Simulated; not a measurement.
# Br8Be4Cu3NbS4, a composed functional: a self-consistent calculation at fixed positions

Program: an electronic-structure code (development build), plane waves with its own PAW datasets. The cell is a stack of two films. It was generated, and needn't be a real material.

## Input

Lengths are in Å, energies in eV and positions fractional. Keys for the starting density, mixing and convergence are left out.

```yaml
crystal:
  lattice:
    - [5.602566, 0.126041, -0.080846]
    - [-0.126338, -5.861841, -0.028716]
    - [-0.244362, 0.086592, 16.568924]
  atoms:
    - { symbol: Br, position: [0.903536, 0.2581, 0.231822] }
    - { symbol: Br, position: [0.409821, 0.788377, 0.542544] }
    - { symbol: Br, position: [0.950833, 0.701939, 0.08103] }
    - { symbol: Br, position: [0.436583, 0.202996, 0.401486] }
    - { symbol: Br, position: [0.468337, 0.296155, 0.085429] }
    - { symbol: Br, position: [0.925441, 0.777863, 0.391249] }
    - { symbol: Br, position: [0.425756, 0.683836, 0.236011] }
    - { symbol: Br, position: [0.929316, 0.230918, 0.556756] }
    - { symbol: Be, position: [0.183154, 0.445967, 0.152862] }
    - { symbol: Be, position: [0.669681, 0.966667, 0.47283] }
    - { symbol: Be, position: [0.669501, 0.48801, 0.147071] }
    - { symbol: Be, position: [0.169924, 0.986774, 0.475909] }
    - { symbol: Cu, position: [0.454278, 0.47223, 0.754174] }
    - { symbol: Cu, position: [0.969083, 0.429064, 0.9212] }
    - { symbol: Cu, position: [0.953624, 0.95279, 0.76156] }
    - { symbol: Nb, position: [0.960472, 0.466874, 0.761373] }
    - { symbol: S, position: [0.2065, 0.715591, 0.836177] }
    - { symbol: S, position: [0.16, 0.238251, 0.683027] }
    - { symbol: S, position: [0.703316, 0.683212, 0.681908] }
    - { symbol: S, position: [0.700638, 0.240018, 0.82709] }
kpoints:
  mp_grid: { grid: [3, 3, 1], shift: [0.5, 0.0, 0.0] }
magnetization:
  spin_polarized: false
scf:
  occupations: { method: fermi_dirac, width: 0.0785 }
  lower_state_search: "off"
hamiltonian:
  pseudopotentials: { kind: paw }
  xc:
    exchange: { pbe: { weight: 1.0, kappa: 1.005, mu: 0.1725 } }
    correlation: lyp
basis:
  ecutwfc: 420
```

## Result

- Free energy: -50371.8341 eV per cell, -2518.5917 eV per atom (its zero depends on the PAW datasets)
- Energy extrapolated to zero smearing: -50371.8332 eV per cell
- Valence electrons: 158
- k-points at the start of the run: 5
- Spin: not polarised

Electrons near each atom are the smooth valence density's integral over a sphere (radii in Å: Br 1.40, Be 1.31, Cu 1.40, Nb 1.40, S 1.32). The spheres may overlap, only waves up to 11 Å⁻¹ are summed, and the values aren't ionic charges.

| Atom | Electrons |
|---|---|
| Br 1 | 6.07 |
| Br 2 | 6.22 |
| Br 3 | 6.08 |
| Br 4 | 6.11 |
| Br 5 | 6.30 |
| Br 6 | 6.11 |
| Br 7 | 6.08 |
| Br 8 | 6.14 |
| Be 9 | 1.83 |
| Be 10 | 1.90 |
| Be 11 | 2.41 |
| Be 12 | 1.96 |
| Cu 13 | 18.79 |
| Cu 14 | 18.22 |
| Cu 15 | 18.51 |
| Nb 16 | 11.87 |
| S 17 | 5.43 |
| S 18 | 5.57 |
| S 19 | 5.47 |
| S 20 | 5.51 |

Long-wave Fourier components of the smooth valence density, as its integral over the cell times exp(-iG·r), in electrons:

| h k l | d, Å | Re | Im |
|---|---|---|---|
| 0 0 1 | 16.563 | 8.02 | 51.9 |
| 0 0 2 | 8.281 | -41.2 | 11.2 |
| 0 1 0 | 5.857 | -30.2 | -8.70 |
| 1 0 0 | 5.597 | 27.5 | 7.46 |
| 0 1 -1 | 5.542 | -28.2 | 8.81 |
| 0 0 3 | 5.521 | -16.6 | -33.9 |
| 0 1 1 | 5.503 | -19.9 | -22.2 |
| 1 0 -1 | 5.350 | 19.5 | -15.8 |
| 1 0 1 | 5.255 | 12.3 | 23.5 |
| 0 1 -2 | 4.807 | 5.12 | 2.98 |
| 0 1 2 | 4.757 | 11.8 | -7.67 |
| 1 0 -2 | 4.702 | 1.58 | -17.4 |
| 1 0 2 | 4.575 | -3.18 | 13.0 |
| 0 0 4 | 4.141 | 28.2 | 1.58 |

This state isn't known to be the ground state.
